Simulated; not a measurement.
# PdHf, r2SCAN: a self-consistent calculation at fixed positions

Program: an electronic-structure code (development build), plane waves with its own PAW datasets. The cell is a known structure type with other elements put in, at an estimated volume. It was generated, and needn't be a real material.

## Input

Lengths are in Å, energies in eV and positions fractional. Keys for the starting density, mixing and convergence are left out.

```yaml
crystal:
  lattice:
    - [3.32953986, 0.0, 0.0]
    - [0.0, 3.32953986, 0.0]
    - [0.0, 0.0, 3.32953986]
  atoms:
    - { symbol: Pd, position: [0.5, 0.5, 0.5] }
    - { symbol: Hf, position: [0.0, 0.0, 0.0] }
kpoints:
  mp_grid: { grid: [5, 5, 5], shift: [0.5, 0.5, 0.5] }
magnetization:
  spin_polarized: false
scf:
  occupations: { method: fermi_dirac }
  lower_state_search: "off"
hamiltonian:
  pseudopotentials: { kind: paw }
  xc: r2scan
basis:
  ecutwfc: 500
```

## Result

- Free energy: -22719.9966 eV per cell, -11359.9983 eV per atom (its zero depends on the PAW datasets)
- Energy extrapolated to zero smearing: -22719.9457 eV per cell
- Valence electrons: 44
- k-points at the start of the run: 10
- Spin: not polarised

Electrons near each atom are the smooth valence density's integral over a sphere (radii in Å: Pd 1.40, Hf 1.40). The spheres may overlap, only waves up to 11 Å⁻¹ are summed, and the values aren't ionic charges.

| Atom | Electrons |
|---|---|
| Pd 1 | 17.46 |
| Hf 2 | 23.88 |

Long-wave Fourier components of the smooth valence density, as the integral over the cell of the density times exp(-iG·r), in electrons:

| h k l | d, Å | Re | Im |
|---|---|---|---|
| 0 0 1 | 3.329 | 5.88 | 0.00 |
| 0 1 0 | 3.329 | 5.88 | 0.00 |
| 1 0 0 | 3.329 | 5.88 | 0.00 |
| 0 1 1 | 2.354 | 23.5 | 0.00 |
| 0 1 -1 | 2.354 | 23.5 | 0.00 |
| 1 0 1 | 2.354 | 23.5 | 0.00 |
| 1 0 -1 | 2.354 | 23.5 | 0.00 |
| 1 1 0 | 2.354 | 23.5 | 0.00 |
| 1 -1 0 | 2.354 | 23.5 | 0.00 |
| 1 1 1 | 1.922 | 4.77 | 0.00 |
| 1 1 -1 | 1.922 | 4.77 | 0.00 |
| 1 -1 1 | 1.922 | 4.77 | 0.00 |
| 1 -1 -1 | 1.922 | 4.77 | 0.00 |
| 0 0 2 | 1.665 | 14.8 | 0.00 |

This state isn't known to be the ground state.
